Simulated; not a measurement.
# Cs2F4I6, r2SCAN: a self-consistent calculation at fixed positions

Program: an electronic-structure code (development build), plane waves with its own PAW datasets. The cell is a known structure type with other elements put in, then strained and with its atoms displaced. It was generated, and needn't be a real material.

## Input

Lengths are in Å, energies in eV and positions fractional. Keys for the starting density, mixing and convergence are left out.

```yaml
crystal:
  lattice:
    - [5.286175, 6.559454, 0.068598]
    - [5.232755, -6.516678, 0.019854]
    - [-0.051129, -0.022562, -6.059704]
  atoms:
    - { symbol: Cs, position: [0.666868, 0.328683, 0.745248] }
    - { symbol: Cs, position: [0.335419, 0.676402, 0.256697] }
    - { symbol: F, position: [0.854459, 0.847404, 0.999749] }
    - { symbol: F, position: [0.15293, 0.150227, 0.498212] }
    - { symbol: F, position: [0.148741, 0.144407, 0.992879] }
    - { symbol: F, position: [0.852202, 0.850021, 0.494395] }
    - { symbol: I, position: [0.119682, 0.883121, 0.760305] }
    - { symbol: I, position: [0.881496, 0.116318, 0.252828] }
    - { symbol: I, position: [0.595904, 0.838617, 0.753497] }
    - { symbol: I, position: [0.398801, 0.161213, 0.254298] }
    - { symbol: I, position: [0.838841, 0.596527, 0.241024] }
    - { symbol: I, position: [0.157791, 0.399474, 0.754836] }
kpoints:
  mp_grid: { grid: [3, 3, 3], shift: [0.0, 0.0, 0.5] }
magnetization:
  spin_polarized: false
scf:
  occupations: { method: fermi_dirac, width: 0.012 }
  lower_state_search: "off"
hamiltonian:
  pseudopotentials: { kind: paw }
  xc: r2scan
basis:
  ecutwfc: 500
```

## Result

- Free energy: -59773.1106 eV per cell, -4981.0925 eV per atom (its zero depends on the PAW datasets)
- Energy extrapolated to zero smearing: -59773.1031 eV per cell
- Valence electrons: 148
- k-points at the start of the run: 14
- Spin: not polarised

Electrons near each atom are the smooth valence density's integral over a sphere (radii in Å: Cs 1.40, F 0.96, I 1.40). The spheres may overlap, only waves up to 11 Å⁻¹ are summed, and the values aren't ionic charges.

| Atom | Electrons |
|---|---|
| Cs 1 | 6.68 |
| Cs 2 | 6.68 |
| F 3 | 6.58 |
| F 4 | 6.58 |
| F 5 | 6.58 |
| F 6 | 6.58 |
| I 7 | 14.77 |
| I 8 | 14.78 |
| I 9 | 14.92 |
| I 10 | 14.91 |
| I 11 | 14.90 |
| I 12 | 14.90 |

Long-wave Fourier components of the smooth valence density, as its integral over the cell times exp(-iG·r), in electrons:

| h k l | d, Å | Re | Im |
|---|---|---|---|
| 1 0 0 | 8.228 | 22.9 | -0.47 |
| 0 1 0 | 8.163 | 23.5 | 0.05 |
| 1 -1 0 | 6.538 | 25.4 | -0.69 |
| 0 0 1 | 6.059 | 1.39 | 0.01 |
| 1 1 0 | 5.259 | -19.8 | -1.36 |
| 1 0 -1 | 4.921 | -14.6 | 0.05 |
| 0 1 -1 | 4.885 | 14.8 | 1.72 |
| 0 1 1 | 4.846 | -15.4 | 1.64 |
| 1 0 1 | 4.838 | 17.7 | -0.06 |
| 1 -1 -1 | 4.460 | 17.7 | -0.64 |
| 1 -1 1 | 4.428 | -17.2 | -1.50 |
| 2 0 0 | 4.114 | -12.3 | 0.31 |
| 0 2 0 | 4.082 | -13.0 | 0.22 |
| 2 -1 0 | 4.038 | 14.7 | -0.73 |

This state isn't known to be the ground state.
